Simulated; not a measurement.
# ScRh3, a composed functional: a self-consistent calculation at fixed positions

Program: an electronic-structure code (development build), plane waves with its own PAW datasets. The cell matches entry 1523573 of the Crystallography Open Database, at 0.993 times its volume per atom.

## Input

Lengths are in Å, energies in eV and positions fractional. Keys for the starting density, mixing and convergence are left out.

```yaml
crystal:
  lattice:
    - [3.89983131, 0.0, 0.0]
    - [0.0, 3.89983131, 0.0]
    - [0.0, 0.0, 3.89983131]
  atoms:
    - { symbol: Sc, position: [0.0, 0.0, 0.0] }
    - { symbol: Rh, position: [0.0, 0.5, 0.5] }
    - { symbol: Rh, position: [0.5, 0.0, 0.5] }
    - { symbol: Rh, position: [0.5, 0.5, 0.0] }
kpoints:
  mp_grid: { grid: [5, 5, 5], shift: [0.0, 0.0, 0.0] }
magnetization:
  spin_polarized: false
scf:
  occupations: { method: fermi_dirac, width: 0.024 }
  lower_state_search: "off"
hamiltonian:
  pseudopotentials: { kind: paw }
  xc: { exchange: { rpbe: 0.58, slater: 0.42 }, correlation: lda }
basis:
  ecutwfc: 420
```

## Result

- Free energy: -21286.3568 eV per cell, -5321.5892 eV per atom (its zero depends on the PAW datasets)
- Energy extrapolated to zero smearing: -21286.3521 eV per cell
- Valence electrons: 62
- k-points at the start of the run: 10
- Spin: not polarised

Electrons near each atom are the smooth valence density's integral over a sphere (radii in Å: Sc 1.40, Rh 1.40). The spheres may overlap, only waves up to 11 Å⁻¹ are summed, and the values aren't ionic charges.

| Atom | Electrons |
|---|---|
| Sc 1 | 9.92 |
| Rh 2 | 16.40 |
| Rh 3 | 16.40 |
| Rh 4 | 16.40 |

Long-wave Fourier components of the smooth valence density, as its integral over the cell times exp(-iG·r), in electrons:

| h k l | d, Å | Re | Im |
|---|---|---|---|
| 0 0 1 | 3.900 | -5.10 | 0.00 |
| 0 1 0 | 3.900 | -5.10 | 0.00 |
| 1 0 0 | 3.900 | -5.10 | 0.00 |
| 0 1 1 | 2.758 | -4.06 | 0.00 |
| 0 1 -1 | 2.758 | -4.06 | 0.00 |
| 1 0 1 | 2.758 | -4.06 | 0.00 |
| 1 0 -1 | 2.758 | -4.06 | 0.00 |
| 1 1 0 | 2.758 | -4.06 | 0.00 |
| 1 -1 0 | 2.758 | -4.06 | 0.00 |
| 1 1 1 | 2.252 | 28.4 | 0.00 |
| 1 1 -1 | 2.252 | 28.4 | 0.00 |
| 1 -1 1 | 2.252 | 28.4 | 0.00 |
| 1 -1 -1 | 2.252 | 28.4 | 0.00 |
| 0 0 2 | 1.950 | 23.1 | 0.00 |

This state isn't known to be the ground state.
